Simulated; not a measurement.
# BaB6, PBE: a self-consistent calculation at fixed positions

Program: an electronic-structure code (development build), plane waves with its own PAW datasets. The cell is strained, with displaced atoms. It was generated, and needn't be a real material.

## Input

Lengths are in Å, energies in eV and positions fractional. Keys for the starting density, mixing and convergence are left out.

```yaml
crystal:
  lattice:
    - [4.344085, 0.004903, -0.013366]
    - [0.004903, 4.345718, -0.001638]
    - [-0.013366, -0.001638, 4.358052]
  atoms:
    - { symbol: Ba, position: [0.013619, 0.968378, 0.015607] }
    - { symbol: B, position: [0.206583, 0.483688, 0.469958] }
    - { symbol: B, position: [0.548922, 0.240481, 0.523734] }
    - { symbol: B, position: [0.758276, 0.495723, 0.52548] }
    - { symbol: B, position: [0.52046, 0.799119, 0.46784] }
    - { symbol: B, position: [0.585679, 0.474937, 0.178219] }
    - { symbol: B, position: [0.525617, 0.517229, 0.781604] }
kpoints:
  mp_grid: { grid: [4, 4, 4], shift: [0.0, 0.0, 0.5] }
magnetization:
  spin_polarized: false
scf:
  occupations: { method: fermi_dirac }
  lower_state_search: "off"
hamiltonian:
  pseudopotentials: { kind: paw }
  xc: pbe
basis:
  ecutwfc: 420
```

## Result

- Free energy: -6884.5465 eV per cell, -983.5066 eV per atom (its zero depends on the PAW datasets)
- Energy extrapolated to zero smearing: -6884.5399 eV per cell
- Valence electrons: 28
- k-points at the start of the run: 32
- Spin: not polarised

Electrons near each atom are the smooth valence density's integral over a sphere (radii in Å: Ba 1.40, B 1.15). The spheres may overlap, only waves up to 11 Å⁻¹ are summed, and the values aren't ionic charges.

| Atom | Electrons |
|---|---|
| Ba 1 | 7.42 |
| B 2 | 2.88 |
| B 3 | 3.69 |
| B 4 | 4.07 |
| B 5 | 3.14 |
| B 6 | 3.18 |
| B 7 | 3.63 |

Long-wave Fourier components of the smooth valence density, as its integral over the cell times exp(-iG·r), in electrons:

| h k l | d, Å | Re | Im |
|---|---|---|---|
| 0 0 1 | 4.358 | -1.34 | -0.54 |
| 0 1 0 | 4.346 | -2.00 | 0.67 |
| 1 0 0 | 4.344 | -1.60 | 1.95 |
| 1 0 -1 | 3.086 | 5.25 | -0.07 |
| 0 1 -1 | 3.078 | 4.76 | 1.53 |
| 0 1 1 | 3.076 | 5.14 | 0.38 |
| 1 1 0 | 3.076 | 5.51 | -0.60 |
| 1 -1 0 | 3.069 | 4.86 | -2.10 |
| 1 0 1 | 3.067 | 4.91 | -1.35 |
| 1 1 -1 | 2.519 | 3.46 | -0.03 |
| 1 -1 -1 | 2.514 | 3.46 | -0.91 |
| 1 1 1 | 2.507 | 3.38 | 0.21 |
| 1 -1 1 | 2.505 | 3.72 | -0.67 |
| 0 0 2 | 2.179 | 2.93 | -0.50 |

This state isn't known to be the ground state.
